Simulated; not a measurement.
# Hg2Tm6Cd2, r2SCAN: a self-consistent calculation at fixed positions

Program: an electronic-structure code (development build), plane waves with its own PAW datasets. The cell is a known structure type with other elements put in, at an estimated volume. It was generated, and needn't be a real material.

## Input

Lengths are in Å, energies in eV and positions fractional. Keys for the starting density, mixing and convergence are left out.

```yaml
crystal:
  lattice:
    - [7.143032, 0.0, 0.0]
    - [-3.571516, 6.186051, 0.0]
    - [0.0, 0.0, 6.111694]
  atoms:
    - { symbol: Hg, position: [0.6667, 0.3333, 0.25] }
    - { symbol: Hg, position: [0.3334, 0.6667, 0.75] }
    - { symbol: Tm, position: [0.1667, 0.8333, 0.25] }
    - { symbol: Tm, position: [0.3334, 0.1667, 0.75] }
    - { symbol: Tm, position: [0.1667, 0.3334, 0.25] }
    - { symbol: Tm, position: [0.8333, 0.1667, 0.75] }
    - { symbol: Tm, position: [0.6666, 0.8333, 0.25] }
    - { symbol: Tm, position: [0.8333, 0.6666, 0.75] }
    - { symbol: Cd, position: [0.0, 0.0, 0.0] }
    - { symbol: Cd, position: [0.0, 0.0, 0.5] }
kpoints:
  mp_grid: { grid: [3, 3, 3], shift: [0.0, 0.0, 0.5] }
magnetization:
  spin_polarized: false
scf:
  occupations: { method: fermi_dirac }
  lower_state_search: standard
hamiltonian:
  pseudopotentials: { kind: paw }
  xc: r2scan
basis:
  ecutwfc: 500
```

## Result

- Free energy: -121718.2723 eV per cell, -12171.8272 eV per atom (its zero depends on the PAW datasets)
- Energy extrapolated to zero smearing: -121717.4435 eV per cell
- Valence electrons: 218
- k-points at the start of the run: 8
- Spin: not polarised

Electrons near each atom are the smooth valence density's integral over a sphere (radii in Å: Hg 1.40, Tm 1.40, Cd 1.40). The spheres may overlap, only waves up to 11 Å⁻¹ are summed, and the values aren't ionic charges.

| Atom | Electrons |
|---|---|
| Hg 1 | 18.54 |
| Hg 2 | 18.54 |
| Tm 3 | 21.06 |
| Tm 4 | 21.06 |
| Tm 5 | 21.06 |
| Tm 6 | 21.06 |
| Tm 7 | 21.06 |
| Tm 8 | 21.06 |
| Cd 9 | 19.67 |
| Cd 10 | 19.67 |

Long-wave Fourier components of the smooth valence density, as its integral over the cell times exp(-iG·r), in electrons:

| h k l | d, Å | Re | Im |
|---|---|---|---|
| 0 1 0 | 6.186 | 38.9 | 0.00 |
| 1 0 0 | 6.186 | 38.9 | 0.01 |
| 1 -1 0 | 6.186 | 38.9 | 0.01 |
| 0 1 1 | 4.348 | 4.80 | 0.00 |
| 0 1 -1 | 4.348 | -4.80 | 0.00 |
| 1 0 1 | 4.348 | -4.81 | -0.01 |
| 1 0 -1 | 4.348 | 4.81 | 0.01 |
| 1 -1 1 | 4.348 | 4.81 | 0.01 |
| 1 -1 -1 | 4.348 | -4.81 | -0.01 |
| 1 1 0 | 3.571 | 23.9 | -0.01 |
| 1 -2 0 | 3.571 | 23.9 | -0.01 |
| 2 -1 0 | 3.571 | 23.9 | -0.02 |
| 0 2 0 | 3.093 | -33.7 | 0.00 |
| 2 0 0 | 3.093 | -33.6 | 0.01 |

This state isn't known to be the ground state.
